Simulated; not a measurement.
# Bi2Sm4, r2SCAN +U: a self-consistent calculation at fixed positions

Program: an electronic-structure code (development build), plane waves with its own PAW datasets. The cell is a known structure type with other elements put in, at an estimated volume. It was generated, and needn't be a real material.

## Input

Lengths are in Å, energies in eV and positions fractional. Keys for the starting density, mixing and convergence are left out.

```yaml
crystal:
  lattice:
    - [0.0, 6.042758, 0.0]
    - [7.45238, -3.021379, 0.0]
    - [3.226737, 0.0, -6.88834]
  atoms:
    - { symbol: Bi, position: [0.818, 0.636, 0.631] }
    - { symbol: Bi, position: [0.182, 0.364, 0.369] }
    - { symbol: Sm, position: [0.145, 0.29, 0.895] }
    - { symbol: Sm, position: [0.855, 0.71, 0.105] }
    - { symbol: Sm, position: [0.524, 0.048, 0.743] }
    - { symbol: Sm, position: [0.476, 0.952, 0.257] }
kpoints:
  mp_grid: { grid: [3, 3, 3], shift: [0.0, 0.5, 0.0] }
magnetization:
  spin_polarized: false
scf:
  occupations: { method: fermi_dirac }
hamiltonian:
  pseudopotentials: { kind: paw }
  xc: r2scan
  hubbard:
    projectors: all-electron-ortho-atomic
    sites: [{ species: Sm, l: f, u_eff: 5.51 }]
basis:
  ecutwfc: 500
```

## Result

- Free energy: -57832.6888 eV per cell, -9638.7815 eV per atom (its zero depends on the PAW datasets)
- Energy extrapolated to zero smearing: -57832.5820 eV per cell
- Valence electrons: 94
- k-points at the start of the run: 14 (the crystal's symmetry wasn't imposed)
- Spin: not polarised

Electrons near each atom are the smooth valence density's integral over a sphere (radii in Å: Bi 1.40, Sm 1.40). The spheres may overlap, only waves up to 11 Å⁻¹ are summed, and the values aren't ionic charges.

| Atom | Electrons |
|---|---|
| Bi 1 | 12.76 |
| Bi 2 | 12.76 |
| Sm 3 | 13.69 |
| Sm 4 | 13.69 |
| Sm 5 | 13.70 |
| Sm 6 | 13.70 |

Eigenvalues of the Hubbard occupation matrices (for one spin):

- Sm 3 4f: 0.00 0.00 0.00 0.00 0.99 0.99 0.99
- Sm 4 4f: 0.00 0.00 0.00 0.00 0.99 0.99 0.99
- Sm 5 4f: 0.00 0.00 0.00 0.00 0.99 0.99 0.99
- Sm 6 4f: 0.00 0.00 0.00 0.00 0.99 0.99 0.99

Long-wave Fourier components of the smooth valence density, as its integral over the cell times exp(-iG·r), in electrons:

| h k l | d, Å | Re | Im |
|---|---|---|---|
| 0 0 1 | 6.888 | 2.69 | 0.00 |
| 0 1 0 | 6.749 | 2.13 | 0.00 |
| 0 1 1 | 6.352 | 14.9 | 0.00 |
| 1 0 0 | 5.515 | 0.65 | 0.00 |
| 1 -1 0 | 5.515 | 0.65 | 0.00 |
| 1 0 1 | 4.723 | -1.17 | 0.00 |
| 1 -1 -1 | 4.723 | -1.17 | 0.00 |
| 0 1 -1 | 4.040 | -3.94 | 0.00 |
| 1 0 -1 | 3.982 | 12.1 | 0.00 |
| 1 -1 1 | 3.982 | 12.1 | 0.00 |
| 0 1 2 | 3.786 | 13.9 | 0.00 |
| 1 1 1 | 3.767 | -1.70 | 0.00 |
| 1 -2 -1 | 3.767 | -1.70 | 0.00 |
| 0 2 1 | 3.716 | 6.58 | 0.00 |

This state isn't known to be the ground state.
